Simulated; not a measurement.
# Ca2As6Cr2S4Li2, r2SCAN: a self-consistent calculation at fixed positions

Program: an electronic-structure code (development build), plane waves with its own PAW datasets. The cell is a stack of two films. It was generated, and needn't be a real material.

## Input

Lengths are in Å, energies in eV and positions fractional. Keys for the starting density, mixing and convergence are left out.

```yaml
crystal:
  lattice:
    - [6.399327, -0.069568, -0.024594]
    - [-0.332833, -5.885495, 0.025977]
    - [-0.032452, -0.035785, 9.066134]
  atoms:
    - { symbol: Ca, position: [0.640117, 0.484296, 0.307114] }
    - { symbol: Ca, position: [0.207403, 0.658018, 0.099316] }
    - { symbol: As, position: [0.532341, 0.995778, 0.075061] }
    - { symbol: As, position: [0.263191, 0.167657, 0.378945] }
    - { symbol: As, position: [0.348856, 0.806682, 0.458824] }
    - { symbol: As, position: [0.016115, 0.624163, 0.51103] }
    - { symbol: As, position: [0.808594, 0.094366, 0.270707] }
    - { symbol: As, position: [0.053602, 0.165116, 0.122023] }
    - { symbol: Cr, position: [0.259549, 0.276977, 0.645621] }
    - { symbol: Cr, position: [0.752669, 0.277747, 0.86772] }
    - { symbol: S, position: [0.589554, 0.492544, 0.67524] }
    - { symbol: S, position: [0.085583, 0.454148, 0.836258] }
    - { symbol: S, position: [0.953397, 0.016577, 0.673774] }
    - { symbol: S, position: [0.443225, 0.055436, 0.850331] }
    - { symbol: Li, position: [0.274304, 0.736444, 0.657857] }
    - { symbol: Li, position: [0.807762, 0.735679, 0.844971] }
kpoints:
  mp_grid: { grid: [3, 3, 2], shift: [0.0, 0.5, 0.0] }
magnetization:
  spin_polarized: false
scf:
  occupations: { method: fermi_dirac }
  lower_state_search: "off"
hamiltonian:
  pseudopotentials: { kind: paw }
  xc: r2scan
basis:
  ecutwfc: 500
```

## Result

- Free energy: -43630.5257 eV per cell, -2726.9079 eV per atom (its zero depends on the PAW datasets)
- Energy extrapolated to zero smearing: -43630.2674 eV per cell
- Valence electrons: 168
- k-points at the start of the run: 10
- Spin: not polarised

Electrons near each atom are the smooth valence density's integral over a sphere (radii in Å: Ca 1.40, As 1.40, Cr 1.40, S 1.32, Li 1.40). The spheres may overlap, only waves up to 11 Å⁻¹ are summed, and the values aren't ionic charges.

| Atom | Electrons |
|---|---|
| Ca 1 | 8.45 |
| Ca 2 | 8.38 |
| As 3 | 14.23 |
| As 4 | 14.12 |
| As 5 | 14.33 |
| As 6 | 13.98 |
| As 7 | 14.38 |
| As 8 | 14.30 |
| Cr 9 | 13.28 |
| Cr 10 | 13.21 |
| S 11 | 5.32 |
| S 12 | 5.44 |
| S 13 | 5.21 |
| S 14 | 5.50 |
| Li 15 | 3.91 |
| Li 16 | 2.76 |

Long-wave Fourier components of the smooth valence density, as its integral over the cell times exp(-iG·r), in electrons:

| h k l | d, Å | Re | Im |
|---|---|---|---|
| 0 0 1 | 9.066 | -11.2 | -12.9 |
| 1 0 0 | 6.393 | 5.93 | -16.9 |
| 0 1 0 | 5.889 | 15.6 | -25.5 |
| 1 0 -1 | 5.242 | -4.57 | 24.2 |
| 1 0 1 | 5.207 | -3.26 | 24.2 |
| 0 1 1 | 4.957 | 14.2 | -36.8 |
| 0 1 -1 | 4.920 | 14.1 | 5.47 |
| 0 0 2 | 4.533 | 2.24 | -3.25 |
| 1 -1 0 | 4.433 | -18.3 | 6.28 |
| 1 1 0 | 4.236 | -2.04 | -7.73 |
| 1 -1 -1 | 4.000 | -25.9 | 17.5 |
| 1 -1 1 | 3.965 | -3.13 | 16.0 |
| 1 1 1 | 3.840 | -4.02 | -7.27 |
| 1 1 -1 | 3.836 | 13.6 | 8.71 |

This state isn't known to be the ground state.
